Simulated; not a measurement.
# Rb4Sn2P4, PBE: a self-consistent calculation at fixed positions

Program: an electronic-structure code (development build), plane waves with its own PAW datasets. The cell is a known structure type with other elements put in, then strained and with its atoms displaced. It was generated, and needn't be a real material.

## Input

Lengths are in Å, energies in eV and positions fractional. Keys for the starting density, mixing and convergence are left out.

```yaml
crystal:
  lattice:
    - [-0.017967, -0.055366, 6.715752]
    - [6.628149, -3.697317, 3.369517]
    - [6.627528, 3.66247, -3.405684]
  atoms:
    - { symbol: Rb, position: [0.334375, 0.027106, 0.68906] }
    - { symbol: Rb, position: [0.668114, 0.989328, 0.304978] }
    - { symbol: Rb, position: [0.144402, 0.690207, 0.014008] }
    - { symbol: Rb, position: [0.843989, 0.305586, 0.981882] }
    - { symbol: Sn, position: [0.251707, 0.494571, 0.505294] }
    - { symbol: Sn, position: [0.755011, 0.492653, 0.500622] }
    - { symbol: P, position: [0.346231, 0.764973, 0.439448] }
    - { symbol: P, position: [0.67757, 0.224583, 0.56761] }
    - { symbol: P, position: [0.182396, 0.430575, 0.78419] }
    - { symbol: P, position: [0.82307, 0.577781, 0.219907] }
kpoints:
  mp_grid: { grid: [4, 3, 3], shift: [0.5, 0.5, 0.5] }
magnetization:
  spin_polarized: false
scf:
  occupations: { method: fermi_dirac, width: 0.0692 }
  lower_state_search: "off"
hamiltonian:
  pseudopotentials: { kind: paw }
  xc: pbe
basis:
  ecutwfc: 420
```

## Result

- Free energy: -28143.8770 eV per cell, -2814.3877 eV per atom (its zero depends on the PAW datasets)
- Energy extrapolated to zero smearing: -28143.8770 eV per cell
- Valence electrons: 84
- k-points at the start of the run: 18
- Spin: not polarised

Electrons near each atom are the smooth valence density's integral over a sphere (radii in Å: Rb 1.40, Sn 1.40, P 1.39). The spheres may overlap, only waves up to 11 Å⁻¹ are summed, and the values aren't ionic charges.

| Atom | Electrons |
|---|---|
| Rb 1 | 7.47 |
| Rb 2 | 7.47 |
| Rb 3 | 7.47 |
| Rb 4 | 7.47 |
| Sn 5 | 12.43 |
| Sn 6 | 12.45 |
| P 7 | 4.49 |
| P 8 | 4.52 |
| P 9 | 4.48 |
| P 10 | 4.49 |

Long-wave Fourier components of the smooth valence density, as its integral over the cell times exp(-iG·r), in electrons:

| h k l | d, Å | Re | Im |
|---|---|---|---|
| 0 1 1 | 6.628 | 21.5 | 0.46 |
| 0 1 0 | 6.411 | -21.3 | -1.54 |
| 0 0 1 | 6.383 | -20.9 | 0.69 |
| 1 0 -1 | 6.003 | -0.10 | 0.15 |
| 1 1 0 | 5.977 | -0.73 | 0.90 |
| 1 1 -1 | 4.984 | -0.83 | 0.74 |
| 1 0 0 | 4.903 | 0.80 | 0.53 |
| 1 0 -2 | 3.984 | 9.31 | -0.23 |
| 1 2 0 | 3.982 | -8.50 | -0.27 |
| 1 -1 -1 | 3.956 | -7.84 | -0.60 |
| 1 1 1 | 3.928 | 7.24 | 0.62 |
| 0 2 1 | 3.789 | -27.2 | -0.95 |
| 0 1 2 | 3.772 | -27.3 | -0.26 |
| 1 -1 -2 | 3.700 | -0.67 | 0.27 |

This state isn't known to be the ground state.
